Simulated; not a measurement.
# I2Sb2Se4Mn2, r2SCAN +U: a self-consistent calculation at fixed positions

Program: an electronic-structure code (development build), plane waves with its own PAW datasets. The cell is a slab in vacuum. It was generated, and needn't be a real material.

## Input

Lengths are in Å, energies in eV and positions fractional. Keys for the starting density, mixing and convergence are left out.

```yaml
crystal:
  lattice:
    - [4.129339, 0.0, 0.0]
    - [-0.299091, -10.159199, 0.0]
    - [0.0, 0.0, 22.66555087]
  atoms:
    - { symbol: I, position: [0.00715, 0.93732, 0.59660959] }
    - { symbol: I, position: [0.468852, 0.090812, 0.45725749] }
    - { symbol: Sb, position: [0.976069, 0.322105, 0.55173645] }
    - { symbol: Sb, position: [0.499211, 0.701285, 0.49966347] }
    - { symbol: Se, position: [0.968038, 0.74954, 0.42969278] }
    - { symbol: Se, position: [0.513258, 0.258186, 0.62498154] }
    - { symbol: Se, position: [0.007961, 0.543056, 0.59677573] }
    - { symbol: Se, position: [0.463524, 0.434825, 0.45824648] }
    - { symbol: Mn, position: [0.968008, 0.507631, 0.37562549], spin: 4.5 }
    - { symbol: Mn, position: [0.992043, 0.009951, 0.37501846], spin: 4.5 }
kpoints:
  mp_grid: { grid: [4, 2, 1], shift: [0.5, 0.5, 0.0] }
magnetization:
  spin_polarized: true
scf:
  occupations: { method: fermi_dirac }
hamiltonian:
  pseudopotentials: { kind: paw }
  xc: r2scan
  hubbard:
    projectors: all-electron-ortho-atomic
    sites: [{ species: Mn, l: d, u_eff: 2.58 }]
efield:
  axis: 3
  dipole_correction: true
basis:
  ecutwfc: 500
```

## Result

- Free energy: -57772.9153 eV per cell, -5777.2915 eV per atom (its zero depends on the PAW datasets)
- Energy extrapolated to zero smearing: -57772.8319 eV per cell
- Valence electrons: 158
- k-points at the start of the run: 4
- Spin: collinear
- Total spin moment of the cell: about 10.1 μB

Electrons near each atom are the smooth valence density's integral over a sphere (radii in Å: I 1.40, Sb 1.40, Se 1.40, Mn 1.40). The spheres may overlap, only waves up to 11 Å⁻¹ are summed, and the values aren't ionic charges. The spin moments are the program's own, from other spheres that don't overlap.

| Atom | Electrons | Spin moment, μB |
|---|---|---|
| I 1 | 14.97 | -0.38 |
| I 2 | 15.09 | 0.06 |
| Sb 3 | 13.00 | 0.01 |
| Sb 4 | 12.82 | 0.02 |
| Se 5 | 15.10 | 0.01 |
| Se 6 | 14.80 | -0.36 |
| Se 7 | 14.89 | -0.16 |
| Se 8 | 14.92 | 0.01 |
| Mn 9 | 13.54 | 4.77 |
| Mn 10 | 13.56 | 4.87 |

Long-wave Fourier components of the smooth valence density, as its integral over the cell times exp(-iG·r), in electrons:

| h k l | d, Å | Re | Im |
|---|---|---|---|
| 0 0 1 | 22.666 | -134 | -1.62 |
| 0 0 2 | 11.333 | 74.1 | 3.01 |
| 0 1 0 | 10.159 | -11.7 | -3.91 |
| 0 1 1 | 9.271 | 22.6 | -0.92 |
| 0 1 -1 | 9.271 | -0.28 | 3.93 |
| 0 1 2 | 7.565 | -26.5 | 7.85 |
| 0 1 -2 | 7.565 | 7.38 | -0.39 |
| 0 0 3 | 7.555 | -8.37 | -4.92 |
| 0 1 3 | 6.062 | 21.7 | -12.1 |
| 0 1 -3 | 6.062 | -7.25 | -2.75 |
| 0 0 4 | 5.666 | -35.0 | 8.65 |
| 0 2 0 | 5.080 | 17.7 | 1.32 |
| 0 2 1 | 4.957 | -19.8 | -16.2 |
| 0 2 -1 | 4.957 | -3.26 | 14.6 |

This state isn't known to be the ground state.
